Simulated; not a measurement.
# N2CLi2Sr, RPBE: a self-consistent calculation at fixed positions

Program: an electronic-structure code (development build), plane waves with its own PAW datasets. The cell is a crystal's, with a point defect. It was generated, and needn't be a real material.

## Input

Lengths are in Å, energies in eV and positions fractional. Keys for the starting density, mixing and convergence are left out.

```yaml
crystal:
  lattice:
    - [-0.00941, 4.50295, -0.008174]
    - [4.471935, -0.00941, -0.035342]
    - [2.272807, 2.256379, -5.306105]
  atoms:
    - { symbol: "N", position: [0.148993, 0.136013, 0.717731] }
    - { symbol: "N", position: [0.849348, 0.856291, 0.292237] }
    - { symbol: C, position: [0.000969, 0.008533, 0.988861] }
    - { symbol: Li, position: [0.746854, 0.244918, 0.503007] }
    - { symbol: Li, position: [0.251659, 0.753036, 0.491868] }
    - { symbol: Sr, position: [0.399057, 0.56861, 0.972532] }
kpoints:
  mp_grid: { grid: [4, 5, 4], shift: [0.0, 0.0, 0.0] }
magnetization:
  spin_polarized: false
scf:
  occupations: { method: fermi_dirac }
  lower_state_search: "off"
hamiltonian:
  pseudopotentials: { kind: paw }
  xc: rpbe
basis:
  ecutwfc: 420
```

## Result

- Free energy: -4983.3059 eV per cell, -830.5510 eV per atom (its zero depends on the PAW datasets)
- Energy extrapolated to zero smearing: -4983.2613 eV per cell
- Valence electrons: 30
- k-points at the start of the run: 42
- Spin: not polarised

Electrons near each atom are the smooth valence density's integral over a sphere (radii in Å: N 1.02, C 1.06, Li 1.40, Sr 1.40). The spheres may overlap, only waves up to 11 Å⁻¹ are summed, and the values aren't ionic charges.

| Atom | Electrons |
|---|---|
| N 1 | 4.81 |
| N 2 | 4.59 |
| C 3 | 3.94 |
| Li 4 | 2.51 |
| Li 5 | 2.51 |
| Sr 6 | 8.03 |

Long-wave Fourier components of the smooth valence density, as its integral over the cell times exp(-iG·r), in electrons:

| h k l | d, Å | Re | Im |
|---|---|---|---|
| 0 0 1 | 5.284 | 3.55 | 1.43 |
| 1 0 1 | 4.148 | 3.92 | -4.56 |
| 0 1 1 | 4.141 | 1.87 | 1.61 |
| 1 0 0 | 4.137 | 2.70 | -3.73 |
| 0 1 0 | 4.095 | 2.63 | 2.62 |
| 1 -1 0 | 3.180 | 7.96 | 4.36 |
| 1 1 1 | 3.166 | 10.3 | 1.74 |
| 0 1 2 | 2.788 | -8.16 | 0.71 |
| 1 0 2 | 2.779 | -5.80 | -2.83 |
| 1 0 -1 | 2.769 | -7.41 | -2.17 |
| 0 1 -1 | 2.746 | -7.25 | 1.74 |
| 1 -1 -1 | 2.735 | 6.18 | 3.01 |
| 1 1 2 | 2.732 | 7.57 | 2.54 |
| 1 -1 1 | 2.714 | 5.63 | 4.16 |

This state isn't known to be the ground state.
